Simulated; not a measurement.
# NbP, a composed functional: a self-consistent calculation at fixed positions

Program: an electronic-structure code (development build), plane waves with its own PAW datasets. The cell is a known structure type with other elements put in, at an estimated volume. It was generated, and needn't be a real material.

## Input

Lengths are in Å, energies in eV and positions fractional. Keys for the starting density, mixing and convergence are left out.

```yaml
crystal:
  lattice:
    - [0.0, 2.548431, 2.548431]
    - [2.548431, 0.0, 2.548431]
    - [2.548431, 2.548431, 0.0]
  atoms:
    - { symbol: Nb, position: [0.0, 0.0, 0.0] }
    - { symbol: P, position: [0.5, 0.5, 0.5] }
kpoints:
  mp_grid: { grid: [6, 6, 6], shift: [0.0, 0.0, 0.0] }
magnetization:
  spin_polarized: false
scf:
  occupations: { method: gaussian, width: 0.1405 }
  lower_state_search: "off"
hamiltonian:
  pseudopotentials: { kind: paw }
  xc: { exchange: r2scan, correlation: pbesol }
basis:
  ecutwfc: 500
```

## Result

- Free energy: -5333.7945 eV per cell, -2666.8972 eV per atom (its zero depends on the PAW datasets)
- Energy extrapolated to zero smearing: -5333.7822 eV per cell
- Valence electrons: 18
- k-points at the start of the run: 16
- Spin: not polarised

Electrons near each atom are the smooth valence density's integral over a sphere (radii in Å: Nb 1.40, P 1.39). The spheres may overlap, only waves up to 11 Å⁻¹ are summed, and the values aren't ionic charges.

| Atom | Electrons |
|---|---|
| Nb 1 | 11.39 |
| P 2 | 5.09 |

Long-wave Fourier components of the smooth valence density, as its integral over the cell times exp(-iG·r), in electrons:

| h k l | d, Å | Re | Im |
|---|---|---|---|
| 0 1 0 | 2.943 | 4.84 | 0.00 |
| 1 0 0 | 2.943 | 4.84 | 0.00 |
| 1 1 1 | 2.943 | 4.84 | 0.00 |
| 0 0 1 | 2.943 | 4.84 | 0.00 |
| 0 1 1 | 2.548 | 6.67 | 0.00 |
| 1 0 1 | 2.548 | 6.67 | 0.00 |
| 1 1 0 | 2.548 | 6.67 | 0.00 |
| 1 2 1 | 1.802 | 3.01 | 0.00 |
| 1 -1 0 | 1.802 | 3.01 | 0.00 |
| 2 1 1 | 1.802 | 3.01 | 0.00 |
| 0 1 -1 | 1.802 | 3.01 | 0.00 |
| 1 0 -1 | 1.802 | 3.01 | 0.00 |
| 1 1 2 | 1.802 | 3.01 | 0.00 |
| 0 2 1 | 1.537 | 2.18 | 0.00 |

This state isn't known to be the ground state.
